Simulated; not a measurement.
# Br2Cl4Cs2Pd, a composed functional: a self-consistent calculation at fixed positions

Program: an electronic-structure code (development build), plane waves with its own PAW datasets. The cell is a known structure type with other elements put in, then strained and with its atoms displaced. It was generated, and needn't be a real material.

## Input

Lengths are in Å, energies in eV and positions fractional. Keys for the starting density, mixing and convergence are left out.

```yaml
crystal:
  lattice:
    - [-3.987354, 3.98409, 4.401483]
    - [3.983017, -3.986827, 4.400034]
    - [3.976318, 3.975792, -4.403963]
  atoms:
    - { symbol: Br, position: [0.370117, 0.355924, 0.030079] }
    - { symbol: Br, position: [0.681826, 0.689796, 0.039065] }
    - { symbol: Cl, position: [0.215492, 0.205246, 0.406524] }
    - { symbol: Cl, position: [0.211967, 0.783293, 0.01941] }
    - { symbol: Cl, position: [0.7942, 0.802825, 0.599163] }
    - { symbol: Cl, position: [0.811944, 0.225133, 0.994657] }
    - { symbol: Cs, position: [0.74921, 0.277509, 0.478074] }
    - { symbol: Cs, position: [0.250962, 0.761312, 0.517097] }
    - { symbol: Pd, position: [0.977245, 0.987961, 0.988164] }
kpoints:
  mp_grid: { grid: [2, 2, 2], shift: [0, 0, 0] }
magnetization:
  spin_polarized: false
scf:
  occupations: { method: methfessel_paxton, width: 0.0652 }
hamiltonian:
  pseudopotentials: { kind: paw }
  xc:
    exchange: pbe
    correlation: pbe
    exx: { coeff: 0.426, omega: 0.339 }
basis:
  ecutwfc: 420
```

## Result

The hybrid ran on the mesh above. Its free energy and density were then corrected to a 3×3×3 mesh, by adding the change that a PBE run showed between the two meshes.

- Free energy: -28239.8045 eV per cell, -3137.7561 eV per atom (its zero depends on the PAW datasets)
- Valence electrons: 78
- k-points at the start of the run: 8
- Spin: not polarised

Electrons near each atom are the smooth valence density's integral over a sphere (radii in Å: Br 1.40, Cl 1.28, Cs 1.40, Pd 1.40). The spheres may overlap, only waves up to 11 Å⁻¹ are summed, and the values aren't ionic charges.

| Atom | Electrons |
|---|---|
| Br 1 | 5.86 |
| Br 2 | 5.84 |
| Cl 3 | 6.24 |
| Cl 4 | 6.20 |
| Cl 5 | 6.33 |
| Cl 6 | 6.26 |
| Cs 7 | 6.69 |
| Cs 8 | 6.69 |
| Pd 9 | 17.36 |

Long-wave Fourier components of the smooth valence density, as its integral over the cell times exp(-iG·r), in electrons:

| h k l | d, Å | Re | Im |
|---|---|---|---|
| 1 0 -1 | 5.906 | 16.5 | 0.53 |
| 0 1 -1 | 5.905 | 16.9 | -0.68 |
| 1 0 0 | 5.902 | 16.0 | 2.81 |
| 0 1 0 | 5.901 | 15.3 | 1.89 |
| 1 -1 0 | 5.636 | 15.2 | -0.25 |
| 0 0 1 | 5.620 | 15.6 | -1.70 |
| 1 1 -1 | 4.401 | 20.5 | 2.93 |
| 1 -1 1 | 3.980 | 13.6 | 2.25 |
| 1 -1 -1 | 3.980 | 15.3 | 2.42 |
| 2 0 -1 | 3.469 | 19.6 | 3.18 |
| 0 2 -1 | 3.468 | 16.8 | -0.88 |
| 1 1 -2 | 3.467 | 18.6 | -0.55 |
| 1 1 0 | 3.463 | 18.2 | 2.40 |
| 2 -1 -1 | 3.304 | 5.53 | 2.06 |

This state isn't known to be the ground state.
